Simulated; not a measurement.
# Zr2Pd4Pr4, PBE: a self-consistent calculation at fixed positions

Program: an electronic-structure code (development build), plane waves with its own PAW datasets. The cell is a known structure type with other elements put in, at an estimated volume. It was generated, and needn't be a real material.

## Input

Lengths are in Å, energies in eV and positions fractional. Keys for the starting density, mixing and convergence are left out.

```yaml
crystal:
  lattice:
    - [7.661061, 0.0, 0.0]
    - [0.0, 7.661061, 0.0]
    - [0.0, 0.0, 3.730798]
  atoms:
    - { symbol: Zr, position: [0.0, 0.0, 0.0] }
    - { symbol: Zr, position: [0.5, 0.5, 0.0] }
    - { symbol: Pd, position: [0.377, 0.877, 0.0] }
    - { symbol: Pd, position: [0.123, 0.377, 0.0] }
    - { symbol: Pd, position: [0.623, 0.123, 0.0] }
    - { symbol: Pd, position: [0.877, 0.623, 0.0] }
    - { symbol: Pr, position: [0.1763, 0.6763, 0.5] }
    - { symbol: Pr, position: [0.3237, 0.1763, 0.5] }
    - { symbol: Pr, position: [0.8237, 0.3237, 0.5] }
    - { symbol: Pr, position: [0.6763, 0.8237, 0.5] }
kpoints:
  mp_grid: { grid: [3, 3, 5], shift: [0.5, 0.5, 0.5] }
magnetization:
  spin_polarized: false
scf:
  occupations: { method: fermi_dirac }
  lower_state_search: "off"
hamiltonian:
  pseudopotentials: { kind: paw }
  xc: pbe
basis:
  ecutwfc: 420
```

## Result

- Free energy: -64000.3151 eV per cell, -6400.0315 eV per atom (its zero depends on the PAW datasets)
- Energy extrapolated to zero smearing: -63999.4941 eV per cell
- Valence electrons: 148
- k-points at the start of the run: 9
- Spin: not polarised

Electrons near each atom are the smooth valence density's integral over a sphere (radii in Å: Zr 1.40, Pd 1.40, Pr 1.40). The spheres may overlap, only waves up to 11 Å⁻¹ are summed, and the values aren't ionic charges.

| Atom | Electrons |
|---|---|
| Zr 1 | 9.95 |
| Zr 2 | 9.95 |
| Pd 3 | 17.47 |
| Pd 4 | 17.47 |
| Pd 5 | 17.47 |
| Pd 6 | 17.47 |
| Pr 7 | 10.56 |
| Pr 8 | 10.56 |
| Pr 9 | 10.56 |
| Pr 10 | 10.56 |

Long-wave Fourier components of the smooth valence density, as its integral over the cell times exp(-iG·r), in electrons:

| h k l | d, Å | Re | Im |
|---|---|---|---|
| 1 1 0 | 5.417 | -21.0 | 0.00 |
| 1 -1 0 | 5.417 | -21.0 | 0.00 |
| 0 2 0 | 3.830 | -1.71 | 0.00 |
| 2 0 0 | 3.830 | -1.71 | 0.00 |
| 0 0 1 | 3.731 | 39.4 | 0.00 |
| 1 2 0 | 3.426 | 16.7 | 0.00 |
| 1 -2 0 | 3.426 | -16.7 | 0.00 |
| 2 1 0 | 3.426 | -16.7 | 0.00 |
| 2 -1 0 | 3.426 | 16.7 | 0.00 |
| 1 1 1 | 3.073 | -7.73 | 0.00 |
| 1 1 -1 | 3.073 | -7.73 | 0.00 |
| 1 -1 1 | 3.073 | -7.73 | 0.00 |
| 1 -1 -1 | 3.073 | -7.73 | 0.00 |
| 2 2 0 | 2.709 | 17.1 | 0.00 |

This state isn't known to be the ground state.
